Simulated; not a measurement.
# Pt6Tl4Sn2, r2SCAN: a self-consistent calculation at fixed positions

Program: an electronic-structure code (development build), plane waves with its own PAW datasets. The cell is a known structure type with other elements put in, at an estimated volume. It was generated, and needn't be a real material.

## Input

Lengths are in Å, energies in eV and positions fractional. Keys for the starting density, mixing and convergence are left out.

```yaml
crystal:
  lattice:
    - [0.0, 3.69311, 0.0]
    - [11.095214, -1.846555, 0.0]
    - [0.500921, 0.0, -7.092283]
  atoms:
    - { symbol: Pt, position: [0.087, 0.174, 0.9884] }
    - { symbol: Pt, position: [0.913, 0.826, 0.0116] }
    - { symbol: Tl, position: [0.5059, 0.0118, 0.7475] }
    - { symbol: Tl, position: [0.4941, 0.9882, 0.2525] }
    - { symbol: Tl, position: [0.3364, 0.6728, 0.7875] }
    - { symbol: Tl, position: [0.6636, 0.3272, 0.2125] }
    - { symbol: Sn, position: [0.1491, 0.2982, 0.7188] }
    - { symbol: Sn, position: [0.8509, 0.7018, 0.2812] }
    - { symbol: Pt, position: [0.0894, 0.1788, 0.472] }
    - { symbol: Pt, position: [0.9106, 0.8212, 0.528] }
    - { symbol: Pt, position: [0.7141, 0.4282, 0.712] }
    - { symbol: Pt, position: [0.2859, 0.5718, 0.288] }
kpoints:
  mp_grid: { grid: [5, 2, 3], shift: [0.5, 0.5, 0.5] }
magnetization:
  spin_polarized: false
scf:
  occupations: { method: fermi_dirac }
  lower_state_search: "off"
hamiltonian:
  pseudopotentials: { kind: paw }
  xc: r2scan
basis:
  ecutwfc: 500
```

## Result

- Free energy: -133126.4426 eV per cell, -11093.8702 eV per atom (its zero depends on the PAW datasets)
- Energy extrapolated to zero smearing: -133126.3535 eV per cell
- Valence electrons: 188
- k-points at the start of the run: 15
- Spin: not polarised

Electrons near each atom are the smooth valence density's integral over a sphere (radii in Å: Pt 1.40, Tl 1.40, Sn 1.40). The spheres may overlap, only waves up to 11 Å⁻¹ are summed, and the values aren't ionic charges.

| Atom | Electrons |
|---|---|
| Pt 1 | 17.07 |
| Pt 2 | 17.07 |
| Tl 3 | 11.19 |
| Tl 4 | 11.19 |
| Tl 5 | 11.19 |
| Tl 6 | 11.19 |
| Sn 7 | 13.24 |
| Sn 8 | 13.24 |
| Pt 9 | 17.07 |
| Pt 10 | 17.07 |
| Pt 11 | 17.18 |
| Pt 12 | 17.18 |

Long-wave Fourier components of the smooth valence density, as its integral over the cell times exp(-iG·r), in electrons:

| h k l | d, Å | Re | Im |
|---|---|---|---|
| 0 1 0 | 11.068 | 4.81 | 0.00 |
| 0 0 1 | 7.092 | -7.21 | 0.00 |
| 0 1 1 | 6.172 | 22.3 | 0.00 |
| 0 1 -1 | 5.789 | -9.34 | 0.00 |
| 0 2 0 | 5.534 | -28.3 | 0.00 |
| 0 2 1 | 4.520 | -20.2 | 0.00 |
| 0 2 -1 | 4.221 | 15.0 | 0.00 |
| 0 3 0 | 3.689 | -7.88 | 0.00 |
| 1 0 0 | 3.643 | 23.6 | 0.00 |
| 1 -1 0 | 3.643 | 23.6 | 0.00 |
| 0 0 2 | 3.546 | -21.4 | 0.00 |
| 0 1 2 | 3.448 | 29.3 | 0.00 |
| 0 3 1 | 3.372 | 19.2 | 0.00 |
| 0 1 -2 | 3.310 | 42.1 | 0.00 |

This state isn't known to be the ground state.
